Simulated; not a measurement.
# Gd4C4B3, PBE: a self-consistent calculation at fixed positions

Program: an electronic-structure code (development build), plane waves with its own PAW datasets. The cell is strained, with displaced atoms. It was generated, and needn't be a real material.

## Input

Lengths are in Å, energies in eV and positions fractional. Keys for the starting density, mixing and convergence are left out.

```yaml
crystal:
  lattice:
    - [3.478292, -0.016958, -0.134257]
    - [-0.031849, 3.748027, 0.022826]
    - [-1.766349, -0.632592, 11.747129]
  atoms:
    - { symbol: Gd, position: [0.194028, 0.970008, 0.349978] }
    - { symbol: Gd, position: [0.803314, 0.024459, 0.644978] }
    - { symbol: Gd, position: [0.608946, 0.432985, 0.134867] }
    - { symbol: Gd, position: [0.381137, 0.566601, 0.860608] }
    - { symbol: C, position: [0.116313, 0.91714, 0.118668] }
    - { symbol: C, position: [0.870282, 0.082812, 0.879057] }
    - { symbol: C, position: [0.691579, 0.47185, 0.33241] }
    - { symbol: C, position: [0.301297, 0.528107, 0.669672] }
    - { symbol: B, position: [0.998601, 0.004363, 0.99861] }
    - { symbol: B, position: [0.746816, 0.478375, 0.456101] }
    - { symbol: B, position: [0.24616, 0.521607, 0.542252] }
kpoints:
  mp_grid: { grid: [5, 5, 2], shift: [0.5, 0.5, 0.0] }
magnetization:
  spin_polarized: false
scf:
  occupations: { method: fermi_dirac }
  lower_state_search: "off"
hamiltonian:
  pseudopotentials: { kind: paw }
  xc: pbe
basis:
  ecutwfc: 420
```

## Result

- Free energy: -38776.0579 eV per cell, -3525.0962 eV per atom (its zero depends on the PAW datasets)
- Energy extrapolated to zero smearing: -38774.5821 eV per cell
- Valence electrons: 97
- k-points at the start of the run: 26
- Spin: not polarised

Electrons near each atom are the smooth valence density's integral over a sphere (radii in Å: Gd 1.40, C 1.06, B 1.15). The spheres may overlap, only waves up to 11 Å⁻¹ are summed, and the values aren't ionic charges.

| Atom | Electrons |
|---|---|
| Gd 1 | 15.91 |
| Gd 2 | 15.91 |
| Gd 3 | 16.01 |
| Gd 4 | 16.05 |
| C 5 | 3.93 |
| C 6 | 3.93 |
| C 7 | 4.03 |
| C 8 | 4.00 |
| B 9 | 3.70 |
| B 10 | 3.30 |
| B 11 | 3.21 |

Long-wave Fourier components of the smooth valence density, as the integral over the cell of the density times exp(-iG·r), in electrons:

| h k l | d, Å | Re | Im |
|---|---|---|---|
| 0 0 1 | 11.674 | 0.95 | 0.06 |
| 0 0 2 | 5.837 | -9.83 | -0.26 |
| 0 0 3 | 3.891 | 3.50 | 0.01 |
| 0 1 0 | 3.743 | -0.72 | 0.35 |
| 0 1 -1 | 3.617 | -14.0 | -0.01 |
| 0 1 1 | 3.514 | -20.1 | -0.68 |
| 1 0 -1 | 3.461 | -7.66 | -0.42 |
| 1 0 0 | 3.419 | -6.03 | -0.34 |
| 1 0 -2 | 3.225 | -22.0 | 0.79 |
| 0 1 -2 | 3.224 | 7.97 | -0.26 |
| 1 0 1 | 3.127 | -13.2 | -0.36 |
| 0 1 2 | 3.083 | -9.66 | -0.68 |
| 0 0 4 | 2.918 | -41.1 | -2.21 |
| 1 0 -3 | 2.846 | 17.4 | -0.66 |

This state isn't known to be the ground state. Spin polarisation was switched off, and a magnetic state may lie much lower.
